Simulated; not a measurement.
# As2C6N6, PBE: a self-consistent calculation at fixed positions

Program: an electronic-structure code (development build), plane waves with its own PAW datasets. The cell matches entry 2310572 of the Crystallography Open Database, at 1.034 times its volume per atom.

## Input

Lengths are in Å, energies in eV and positions fractional. Keys for the starting density, mixing and convergence are left out.

```yaml
crystal:
  lattice:
    - [4.646437, 3.48862, 0.0]
    - [4.646437, -3.48862, 0.0]
    - [1.751965, 0.0, -8.848071]
  atoms:
    - { symbol: As, position: [0.2904, 0.2904, 0.7384] }
    - { symbol: As, position: [0.7096, 0.7096, 0.2616] }
    - { symbol: C, position: [0.439, 0.019, 0.638] }
    - { symbol: C, position: [0.981, 0.561, 0.362] }
    - { symbol: "N", position: [0.379, 0.987, 0.051] }
    - { symbol: "N", position: [0.013, 0.621, 0.949] }
    - { symbol: C, position: [0.99, 0.236, 0.745] }
    - { symbol: C, position: [0.764, 0.01, 0.255] }
    - { symbol: "N", position: [0.795, 0.221, 0.755] }
    - { symbol: "N", position: [0.779, 0.205, 0.245] }
    - { symbol: "N", position: [0.515, 0.861, 0.557] }
    - { symbol: "N", position: [0.139, 0.485, 0.443] }
    - { symbol: C, position: [0.348, 0.078, 0.93] }
    - { symbol: C, position: [0.922, 0.652, 0.07] }
kpoints:
  mp_grid: { grid: [3, 3, 2], shift: [0.0, 0.0, 0.0] }
magnetization:
  spin_polarized: false
scf:
  occupations: { method: fermi_dirac }
  lower_state_search: "off"
hamiltonian:
  pseudopotentials: { kind: paw }
  xc: pbe
basis:
  ecutwfc: 420
```

## Result

- Free energy: -13511.9618 eV per cell, -965.1401 eV per atom (its zero depends on the PAW datasets)
- Energy extrapolated to zero smearing: -13511.9618 eV per cell
- Valence electrons: 84
- k-points at the start of the run: 8
- Spin: not polarised

Electrons near each atom are the smooth valence density's integral over a sphere (radii in Å: As 1.40, C 1.06, N 1.02). The spheres may overlap, only waves up to 11 Å⁻¹ are summed, and the values aren't ionic charges.

| Atom | Electrons |
|---|---|
| As 1 | 14.56 |
| As 2 | 14.56 |
| C 3 | 4.56 |
| C 4 | 4.56 |
| N 5 | 5.25 |
| N 6 | 5.25 |
| C 7 | 4.80 |
| C 8 | 4.80 |
| N 9 | 5.26 |
| N 10 | 5.26 |
| N 11 | 5.12 |
| N 12 | 5.12 |
| C 13 | 4.67 |
| C 14 | 4.67 |

Long-wave Fourier components of the smooth valence density, as its integral over the cell times exp(-iG·r), in electrons:

| h k l | d, Å | Re | Im |
|---|---|---|---|
| 0 0 1 | 8.848 | 0.07 | 0.00 |
| 0 1 0 | 5.541 | 0.01 | -3.71 |
| 1 0 0 | 5.541 | 0.01 | 3.71 |
| 0 1 1 | 4.967 | 31.6 | 4.17 |
| 1 0 1 | 4.967 | 31.6 | -4.17 |
| 1 1 0 | 4.558 | -34.7 | 0.00 |
| 0 1 -1 | 4.465 | -23.2 | -2.52 |
| 1 0 -1 | 4.465 | -23.2 | 2.52 |
| 0 0 2 | 4.424 | -22.3 | 0.00 |
| 1 1 1 | 4.416 | -1.62 | 0.00 |
| 1 1 -1 | 3.765 | 3.50 | 0.00 |
| 0 1 2 | 3.675 | 0.03 | 5.07 |
| 1 0 2 | 3.675 | 0.03 | -5.07 |
| 1 1 2 | 3.536 | -4.72 | 0.00 |

This state isn't known to be the ground state.
